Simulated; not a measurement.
# Ni2As4, PBE: a self-consistent calculation at fixed positions

Program: an electronic-structure code (development build), plane waves with its own PAW datasets. The cell is a crystal's, with a point defect. It was generated, and needn't be a real material.

## Input

Lengths are in Å, energies in eV and positions fractional. Keys for the starting density, mixing and convergence are left out.

```yaml
crystal:
  lattice:
    - [3.399094, 2.919362, 0.065985]
    - [3.447149, -2.973845, 0.145097]
    - [-3.150136, 0.092795, -5.537262]
  atoms:
    - { symbol: Ni, position: [0.006245, 0.052594, 0.998523] }
    - { symbol: As, position: [0.513572, 0.525407, 0.546203] }
    - { symbol: As, position: [0.299044, 0.549078, 0.826444] }
    - { symbol: Ni, position: [0.910652, 0.184332, 0.662106] }
    - { symbol: As, position: [0.684157, 0.41505, 0.146101] }
    - { symbol: As, position: [0.071127, 0.841758, 0.327899] }
kpoints:
  mp_grid: { grid: [4, 4, 4], shift: [0.0, 0.0, 0.5] }
magnetization:
  spin_polarized: false
scf:
  occupations: { method: fermi_dirac }
  lower_state_search: "off"
hamiltonian:
  pseudopotentials: { kind: paw }
  xc: pbe
basis:
  ecutwfc: 420
```

## Result

- Free energy: -31102.1683 eV per cell, -5183.6947 eV per atom (its zero depends on the PAW datasets)
- Energy extrapolated to zero smearing: -31102.0994 eV per cell
- Valence electrons: 96
- k-points at the start of the run: 32
- Spin: not polarised

Electrons near each atom are the smooth valence density's integral over a sphere (radii in Å: Ni 1.38, As 1.40). The spheres may overlap, only waves up to 11 Å⁻¹ are summed, and the values aren't ionic charges.

| Atom | Electrons |
|---|---|
| Ni 1 | 17.68 |
| As 2 | 14.16 |
| As 3 | 14.36 |
| Ni 4 | 17.83 |
| As 5 | 14.31 |
| As 6 | 14.06 |

Long-wave Fourier components of the smooth valence density, as the integral over the cell of the density times exp(-iG·r), in electrons:

| h k l | d, Å | Re | Im |
|---|---|---|---|
| 0 0 1 | 5.436 | 3.15 | 7.54 |
| 0 1 -1 | 4.170 | -4.22 | -0.49 |
| 0 1 0 | 4.152 | -6.05 | -9.70 |
| 1 0 0 | 4.148 | 18.9 | 3.04 |
| 1 0 -1 | 4.057 | 3.37 | -1.10 |
| 1 1 -1 | 3.424 | 1.19 | -4.45 |
| 1 -1 0 | 2.946 | 20.8 | 8.22 |
| 1 1 0 | 2.923 | 55.2 | -7.45 |
| 1 1 -2 | 2.872 | 29.7 | 1.62 |
| 1 0 1 | 2.849 | 14.1 | -2.14 |
| 0 1 -2 | 2.832 | 30.4 | -8.08 |
| 0 1 1 | 2.815 | 17.6 | -9.07 |
| 1 0 -2 | 2.762 | -27.7 | -1.61 |
| 0 0 2 | 2.718 | 1.89 | -10.1 |

This state isn't known to be the ground state. Spin polarisation was switched off, and a magnetic state may lie much lower.
